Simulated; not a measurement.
# Fe4O10P2, PBE: a self-consistent calculation at fixed positions

Program: an electronic-structure code (development build), plane waves with its own PAW datasets. The cell is strained, with displaced atoms. It was generated, and needn't be a real material.

## Input

Lengths are in Å, energies in eV and positions fractional. Keys for the starting density, mixing and convergence are left out.

```yaml
crystal:
  lattice:
    - [2.011195, 3.784312, 3.241233]
    - [1.954464, -3.732218, 3.214978]
    - [3.105623, 0.00265, -6.314272]
  atoms:
    - { symbol: Fe, position: [0.480297, 0.517865, 0.991642] }
    - { symbol: Fe, position: [0.007022, 0.000966, 0.49815] }
    - { symbol: Fe, position: [0.019622, 0.52002, 0.531771] }
    - { symbol: Fe, position: [0.01126, 0.49997, 0.012441] }
    - { symbol: O, position: [0.305401, 0.793901, 0.641684] }
    - { symbol: O, position: [0.695103, 0.185105, 0.871777] }
    - { symbol: O, position: [0.670952, 0.195622, 0.379734] }
    - { symbol: O, position: [0.296151, 0.826699, 0.11916] }
    - { symbol: O, position: [0.796136, 0.781298, 0.605549] }
    - { symbol: O, position: [0.699994, 0.708741, 0.893045] }
    - { symbol: O, position: [0.222974, 0.208235, 0.398402] }
    - { symbol: O, position: [0.305487, 0.280604, 0.108155] }
    - { symbol: O, position: [0.098823, 0.40526, 0.750685] }
    - { symbol: O, position: [0.885927, 0.62009, 0.239139] }
    - { symbol: P, position: [0.363103, 0.122948, 0.239985] }
    - { symbol: P, position: [0.638587, 0.898769, 0.763904] }
kpoints:
  mp_grid: { grid: [4, 4, 3], shift: [0.5, 0.0, 0.0] }
magnetization:
  spin_polarized: false
scf:
  occupations: { method: fermi_dirac }
  lower_state_search: "off"
hamiltonian:
  pseudopotentials: { kind: paw }
  xc: pbe
basis:
  ecutwfc: 420
```

## Result

- Free energy: -25102.9865 eV per cell, -1568.9367 eV per atom (its zero depends on the PAW datasets)
- Energy extrapolated to zero smearing: -25102.7915 eV per cell
- Valence electrons: 134
- k-points at the start of the run: 24
- Spin: not polarised

Electrons near each atom are the smooth valence density's integral over a sphere (radii in Å: Fe 1.40, O 0.95, P 1.39). The spheres may overlap, only waves up to 11 Å⁻¹ are summed, and the values aren't ionic charges.

| Atom | Electrons |
|---|---|
| Fe 1 | 15.82 |
| Fe 2 | 15.71 |
| Fe 3 | 16.71 |
| Fe 4 | 16.32 |
| O 5 | 5.84 |
| O 6 | 6.06 |
| O 7 | 5.89 |
| O 8 | 6.03 |
| O 9 | 5.88 |
| O 10 | 5.89 |
| O 11 | 5.94 |
| O 12 | 6.04 |
| O 13 | 5.72 |
| O 14 | 5.63 |
| P 15 | 11.20 |
| P 16 | 9.73 |

Long-wave Fourier components of the smooth valence density, as its integral over the cell times exp(-iG·r), in electrons:

| h k l | d, Å | Re | Im |
|---|---|---|---|
| 0 0 1 | 5.951 | 1.32 | 3.04 |
| 1 0 0 | 4.917 | 23.0 | -5.05 |
| 1 0 -1 | 4.878 | -20.7 | -2.14 |
| 0 1 -1 | 4.846 | -19.0 | 4.21 |
| 0 1 0 | 4.836 | -23.0 | 3.42 |
| 1 1 -1 | 3.788 | -0.05 | -2.98 |
| 1 -1 0 | 3.758 | -2.42 | 0.50 |
| 1 0 1 | 3.208 | -34.0 | 1.10 |
| 1 1 0 | 3.204 | -14.8 | 4.64 |
| 1 -1 1 | 3.191 | -15.6 | 1.14 |
| 1 1 -2 | 3.188 | 12.0 | -4.94 |
| 0 1 -2 | 3.180 | -34.8 | -4.53 |
| 1 0 -2 | 3.175 | 34.7 | 5.08 |
| 0 1 1 | 3.172 | -34.4 | -2.41 |

This state isn't known to be the ground state.
